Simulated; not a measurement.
# SrF3Co, a composed functional: a self-consistent calculation at fixed positions

Program: an electronic-structure code (development build), plane waves with its own PAW datasets. The cell is a crystal's, with a point defect. It was generated, and needn't be a real material.

## Input

Lengths are in Å, energies in eV and positions fractional. Keys for the starting density, mixing and convergence are left out.

```yaml
crystal:
  lattice:
    - [3.997237, 0.01474, 0.000373]
    - [0.01474, 4.014968, 0.01091]
    - [0.000373, 0.01091, 4.025713]
  atoms:
    - { symbol: Sr, position: [0.931699, 0.014628, 0.018965] }
    - { symbol: F, position: [0.970198, 0.579524, 0.516164] }
    - { symbol: F, position: [0.524482, 0.018952, 0.483209] }
    - { symbol: F, position: [0.479909, 0.500764, 0.004279] }
    - { symbol: Co, position: [0.487967, 0.473131, 0.470986] }
kpoints:
  mp_grid: { grid: [5, 5, 5], shift: [0.5, 0.0, 0.0] }
magnetization:
  spin_polarized: false
scf:
  occupations: { method: fermi_dirac }
  lower_state_search: "off"
hamiltonian:
  pseudopotentials: { kind: paw }
  xc: { exchange: { rpbe: 0.79, b88: 0.21 }, correlation: lda }
basis:
  ecutwfc: 420
```

## Result

- Free energy: -11216.8968 eV per cell, -2243.3794 eV per atom (its zero depends on the PAW datasets)
- Energy extrapolated to zero smearing: -11216.8333 eV per cell
- Valence electrons: 48
- k-points at the start of the run: 63
- Spin: not polarised

Electrons near each atom are the smooth valence density's integral over a sphere (radii in Å: Sr 1.40, F 0.96, Co 1.39). The spheres may overlap, only waves up to 11 Å⁻¹ are summed, and the values aren't ionic charges.

| Atom | Electrons |
|---|---|
| Sr 1 | 7.99 |
| F 2 | 6.77 |
| F 3 | 6.81 |
| F 4 | 6.79 |
| Co 5 | 17.26 |

Long-wave Fourier components of the smooth valence density, as its integral over the cell times exp(-iG·r), in electrons:

| h k l | d, Å | Re | Im |
|---|---|---|---|
| 0 0 1 | 4.026 | -14.1 | -3.51 |
| 0 1 0 | 4.015 | -13.5 | -0.70 |
| 1 0 0 | 3.997 | -14.8 | 2.80 |
| 0 1 1 | 2.850 | 9.58 | 0.55 |
| 1 1 0 | 2.843 | 11.2 | 8.23 |
| 1 0 1 | 2.837 | 10.8 | 3.25 |
| 1 0 -1 | 2.836 | 10.7 | -2.75 |
| 0 1 -1 | 2.835 | 11.1 | -1.04 |
| 1 -1 0 | 2.822 | 11.9 | -1.50 |
| 1 1 1 | 2.327 | 6.68 | -6.08 |
| 1 1 -1 | 2.318 | 5.44 | -1.29 |
| 1 -1 -1 | 2.315 | 4.51 | 8.26 |
| 1 -1 1 | 2.307 | 5.14 | 3.65 |
| 0 0 2 | 2.013 | 23.4 | 2.79 |

This state isn't known to be the ground state.
